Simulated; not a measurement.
# NF5K2, a composed functional: a self-consistent calculation at fixed positions

Program: an electronic-structure code (development build), plane waves with its own PAW datasets. The cell is a crystal's, with a point defect. It was generated, and needn't be a real material.

## Input

Lengths are in Å, energies in eV and positions fractional. Keys for the starting density, mixing and convergence are left out.

```yaml
crystal:
  lattice:
    - [6.232035, 0.11549, -0.009236]
    - [-3.016, 5.230219, 0.216795]
    - [-0.007266, 0.192741, 4.688197]
  atoms:
    - { symbol: "N", position: [0.980752, 0.987286, 0.000778] }
    - { symbol: F, position: [0.320053, 0.136997, 0.202447] }
    - { symbol: F, position: [0.835919, 0.690568, 0.210847] }
    - { symbol: F, position: [0.148633, 0.30557, 0.813587] }
    - { symbol: F, position: [0.135817, 0.838759, 0.799223] }
    - { symbol: F, position: [0.699119, 0.848648, 0.786144] }
    - { symbol: K, position: [0.356801, 0.68872, 0.304795] }
    - { symbol: K, position: [0.681554, 0.335181, 0.698573] }
kpoints:
  mp_grid: { grid: [2, 2, 3], shift: [0, 0, 0] }
magnetization:
  spin_polarized: false
scf:
  occupations: { method: fermi_dirac }
hamiltonian:
  pseudopotentials: { kind: paw }
  xc: { preset: r2scan0, exx: 0.138 }
basis:
  ecutwfc: 500
```

## Result

The hybrid ran on the mesh above. Its free energy and density were then corrected to a 4×4×4 mesh, by adding the change that an r2SCAN run showed between the two meshes.

- Free energy: -7510.8185 eV per cell, -938.8523 eV per atom (its zero depends on the PAW datasets)
- Valence electrons: 58
- k-points at the start of the run: 8
- Spin: not polarised

Electrons near each atom are the smooth valence density's integral over a sphere (radii in Å: N 1.02, F 0.96, K 1.40). The spheres may overlap, only waves up to 11 Å⁻¹ are summed, and the values aren't ionic charges.

| Atom | Electrons |
|---|---|
| N 1 | 3.93 |
| F 2 | 6.60 |
| F 3 | 6.61 |
| F 4 | 6.60 |
| F 5 | 6.52 |
| F 6 | 6.59 |
| K 7 | 7.78 |
| K 8 | 7.77 |

Long-wave Fourier components of the smooth valence density, as its integral over the cell times exp(-iG·r), in electrons:

| h k l | d, Å | Re | Im |
|---|---|---|---|
| 1 0 0 | 5.454 | 3.33 | -3.06 |
| 1 -1 0 | 5.277 | 8.95 | -6.27 |
| 0 1 0 | 5.272 | 4.69 | 6.57 |
| 0 0 1 | 4.677 | 8.77 | 5.86 |
| 0 1 1 | 3.649 | 13.1 | 2.49 |
| 1 0 1 | 3.618 | 0.81 | 3.69 |
| 1 -1 -1 | 3.581 | 12.8 | 0.13 |
| 1 0 -1 | 3.486 | 13.5 | -7.67 |
| 1 -1 1 | 3.424 | 3.63 | -2.99 |
| 0 1 -1 | 3.365 | -0.11 | -1.55 |
| 2 -1 0 | 3.114 | 8.29 | -0.69 |
| 1 1 0 | 3.111 | -3.18 | -1.10 |
| 1 -2 0 | 3.013 | 7.81 | -3.07 |
| 2 0 0 | 2.727 | -13.6 | -2.87 |

This state isn't known to be the ground state.
